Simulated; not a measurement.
# Sr3Pd3Sb2, r2SCAN: a self-consistent calculation at fixed positions

Program: an electronic-structure code (development build), plane waves with its own PAW datasets. The cell is a known structure type with other elements put in, then strained and with its atoms displaced. It was generated, and needn't be a real material.

## Input

Lengths are in Å, energies in eV and positions fractional. Keys for the starting density, mixing and convergence are left out.

```yaml
crystal:
  lattice:
    - [5.79579, 0.101164, -0.066209]
    - [-2.810284, 5.262924, 0.072624]
    - [-2.945319, 1.773401, 7.047587]
  atoms:
    - { symbol: Sr, position: [0.486471, 0.511839, 0.492421] }
    - { symbol: Pd, position: [0.513555, 0.006557, 0.010666] }
    - { symbol: Pd, position: [0.997785, 0.493747, 0.005539] }
    - { symbol: Pd, position: [0.490078, 0.502381, 0.990579] }
    - { symbol: Sb, position: [0.236675, 0.761064, 0.721825] }
    - { symbol: Sb, position: [0.741204, 0.246084, 0.268902] }
    - { symbol: Sr, position: [0.074075, 0.931253, 0.231076] }
    - { symbol: Sr, position: [0.9306, 0.085466, 0.755478] }
kpoints:
  mp_grid: { grid: [4, 4, 3], shift: [0.5, 0.5, 0.5] }
magnetization:
  spin_polarized: false
scf:
  occupations: { method: cold, width: 0.0146 }
  lower_state_search: "off"
hamiltonian:
  pseudopotentials: { kind: paw }
  xc: r2scan
basis:
  ecutwfc: 500
```

## Result

- Free energy: -44627.5569 eV per cell, -5578.4446 eV per atom (its zero depends on the PAW datasets)
- Energy extrapolated to zero smearing: -44627.5568 eV per cell
- Valence electrons: 114
- k-points at the start of the run: 24
- Spin: not polarised

Electrons near each atom are the smooth valence density's integral over a sphere (radii in Å: Sr 1.40, Pd 1.40, Sb 1.40). The spheres may overlap, only waves up to 11 Å⁻¹ are summed, and the values aren't ionic charges.

| Atom | Electrons |
|---|---|
| Sr 1 | 7.94 |
| Pd 2 | 17.34 |
| Pd 3 | 17.35 |
| Pd 4 | 17.46 |
| Sb 5 | 13.32 |
| Sb 6 | 13.39 |
| Sr 7 | 8.03 |
| Sr 8 | 8.03 |

Long-wave Fourier components of the smooth valence density, as its integral over the cell times exp(-iG·r), in electrons:

| h k l | d, Å | Re | Im |
|---|---|---|---|
| 0 0 1 | 6.999 | 38.8 | -1.17 |
| 0 1 0 | 5.130 | -8.68 | -1.17 |
| 1 0 0 | 4.996 | -9.13 | -0.21 |
| 1 -1 -1 | 4.907 | -8.18 | -0.91 |
| 0 1 1 | 4.769 | -24.8 | -2.80 |
| 1 0 -1 | 4.654 | -24.8 | -0.13 |
| 1 -1 0 | 4.478 | -23.5 | 1.39 |
| 0 1 -1 | 3.705 | 8.05 | -0.97 |
| 1 -1 -2 | 3.676 | 7.03 | -1.07 |
| 1 0 1 | 3.657 | 8.51 | 2.77 |
| 0 0 2 | 3.500 | 14.3 | -2.65 |
| 0 1 2 | 3.319 | -21.0 | -3.35 |
| 1 0 -2 | 3.278 | -20.2 | 2.09 |
| 1 -1 1 | 3.177 | -20.3 | 2.66 |

This state isn't known to be the ground state.
